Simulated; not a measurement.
# Pd4Ge4, LDA with spin-orbit coupling: a self-consistent calculation at fixed positions

Program: an electronic-structure code (development build), plane waves with its own PAW datasets. The cell is a known structure type with other elements put in, at an estimated volume. It was generated, and needn't be a real material.

## Input

Lengths are in Å, energies in eV and positions fractional. Keys for the starting density, mixing and convergence are left out.

```yaml
crystal:
  lattice:
    - [6.20033261, 0.0, 0.0]
    - [0.0, 6.07432881, 0.0]
    - [0.0, 0.0, 3.31582545]
  atoms:
    - { symbol: Pd, position: [0.184, 0.01, 0.25], spin: 1, spin_axis: [0.0, 0.0, 1.0] }
    - { symbol: Pd, position: [0.816, 0.99, 0.75], spin: 1, spin_axis: [0.0, 0.0, 1.0] }
    - { symbol: Pd, position: [0.684, 0.49, 0.75], spin: 1, spin_axis: [0.0, 0.0, 1.0] }
    - { symbol: Pd, position: [0.316, 0.51, 0.25], spin: 1, spin_axis: [0.0, 0.0, 1.0] }
    - { symbol: Ge, position: [0.59, 0.195, 0.25] }
    - { symbol: Ge, position: [0.41, 0.805, 0.75] }
    - { symbol: Ge, position: [0.09, 0.305, 0.75] }
    - { symbol: Ge, position: [0.91, 0.695, 0.25] }
kpoints:
  mp_grid: { grid: [3, 3, 5], shift: [0.5, 0.0, 0.0] }
magnetization:
  noncollinear: true
  spin_orbit: true
scf:
  occupations: { method: gaussian, width: 0.0286 }
hamiltonian:
  pseudopotentials: { kind: paw_fr }
  xc: lda
basis:
  ecutwfc: 420
```

## Result

- Free energy: -44253.3397 eV per cell, -5531.6675 eV per atom (its zero depends on the PAW datasets)
- Energy extrapolated to zero smearing: -44253.3390 eV per cell
- Valence electrons: 128
- k-points at the start of the run: 12
- Spin: spinor wavefunctions, with every site's spin moment under 0.01 μB

Electrons near each atom are the smooth valence density's integral over a sphere (radii in Å: Pd 1.40, Ge 1.40). The spheres may overlap, only waves up to 11 Å⁻¹ are summed, and the values aren't ionic charges.

| Atom | Electrons |
|---|---|
| Pd 1 | 17.63 |
| Pd 2 | 17.63 |
| Pd 3 | 17.63 |
| Pd 4 | 17.63 |
| Ge 5 | 13.16 |
| Ge 6 | 13.16 |
| Ge 7 | 13.16 |
| Ge 8 | 13.16 |

Long-wave Fourier components of the smooth valence density, as its integral over the cell times exp(-iG·r), in electrons:

| h k l | d, Å | Re | Im |
|---|---|---|---|
| 1 1 0 | 4.339 | 10.2 | 0.00 |
| 1 -1 0 | 4.339 | 10.2 | 0.00 |
| 2 0 0 | 3.100 | -15.5 | 0.00 |
| 0 2 0 | 3.037 | 16.7 | 0.00 |
| 1 0 1 | 2.924 | -21.3 | 0.00 |
| 1 0 -1 | 2.924 | 21.3 | 0.00 |
| 2 1 0 | 2.761 | -33.2 | 0.00 |
| 2 -1 0 | 2.761 | 33.2 | 0.00 |
| 1 2 0 | 2.728 | 7.53 | 0.00 |
| 1 -2 0 | 2.728 | -7.53 | 0.00 |
| 1 1 1 | 2.635 | 27.3 | 0.00 |
| 1 1 -1 | 2.635 | -27.3 | 0.00 |
| 1 -1 1 | 2.635 | -27.3 | 0.00 |
| 1 -1 -1 | 2.635 | 27.3 | 0.00 |

This state isn't known to be the ground state.
